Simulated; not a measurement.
# NiTi, r2SCAN: a self-consistent calculation at fixed positions

Program: an electronic-structure code (development build), plane waves with its own PAW datasets. The cell is a known structure type with other elements put in, then strained and with its atoms displaced. It was generated, and needn't be a real material.

## Input

Lengths are in Å, energies in eV and positions fractional. Keys for the starting density, mixing and convergence are left out.

```yaml
crystal:
  lattice:
    - [3.056111, 0.020247, -0.064836]
    - [0.020247, 3.103201, -0.070638]
    - [-0.064836, -0.070638, 2.977855]
  atoms:
    - { symbol: Ni, position: [0.044415, 0.873986, 0.987566] }
    - { symbol: Ti, position: [0.508569, 0.482319, 0.480093] }
kpoints:
  mp_grid: { grid: [6, 6, 6], shift: [0.0, 0.5, 0.5] }
magnetization:
  spin_polarized: false
scf:
  occupations: { method: fermi_dirac }
  lower_state_search: "off"
hamiltonian:
  pseudopotentials: { kind: paw }
  xc: r2scan
basis:
  ecutwfc: 500
```

## Result

- Free energy: -8350.1339 eV per cell, -4175.0669 eV per atom (its zero depends on the PAW datasets)
- Energy extrapolated to zero smearing: -8350.0911 eV per cell
- Valence electrons: 30
- k-points at the start of the run: 108
- Spin: not polarised

Electrons near each atom are the smooth valence density's integral over a sphere (radii in Å: Ni 1.38, Ti 1.40). The spheres may overlap, only waves up to 11 Å⁻¹ are summed, and the values aren't ionic charges.

| Atom | Electrons |
|---|---|
| Ni 1 | 17.90 |
| Ti 2 | 10.98 |

Long-wave Fourier components of the smooth valence density, as its integral over the cell times exp(-iG·r), in electrons:

| h k l | d, Å | Re | Im |
|---|---|---|---|
| 0 1 0 | 3.100 | 2.32 | 9.11 |
| 1 0 0 | 3.054 | 5.89 | -3.43 |
| 0 0 1 | 2.974 | 6.42 | 0.16 |
| 0 1 -1 | 2.197 | 13.8 | 7.30 |
| 1 1 0 | 2.188 | 15.1 | 5.81 |
| 1 0 -1 | 2.177 | 15.7 | -4.86 |
| 1 -1 0 | 2.163 | 10.5 | -10.6 |
| 0 1 1 | 2.098 | 11.9 | 9.49 |
| 1 0 1 | 2.087 | 15.6 | -1.80 |
| 1 1 -1 | 1.818 | 4.43 | 4.30 |
| 1 -1 1 | 1.751 | 1.02 | -7.53 |
| 1 -1 -1 | 1.748 | -0.07 | -7.23 |
| 1 1 1 | 1.712 | 3.68 | 4.30 |
| 0 2 0 | 1.550 | 3.00 | 8.82 |

This state isn't known to be the ground state.
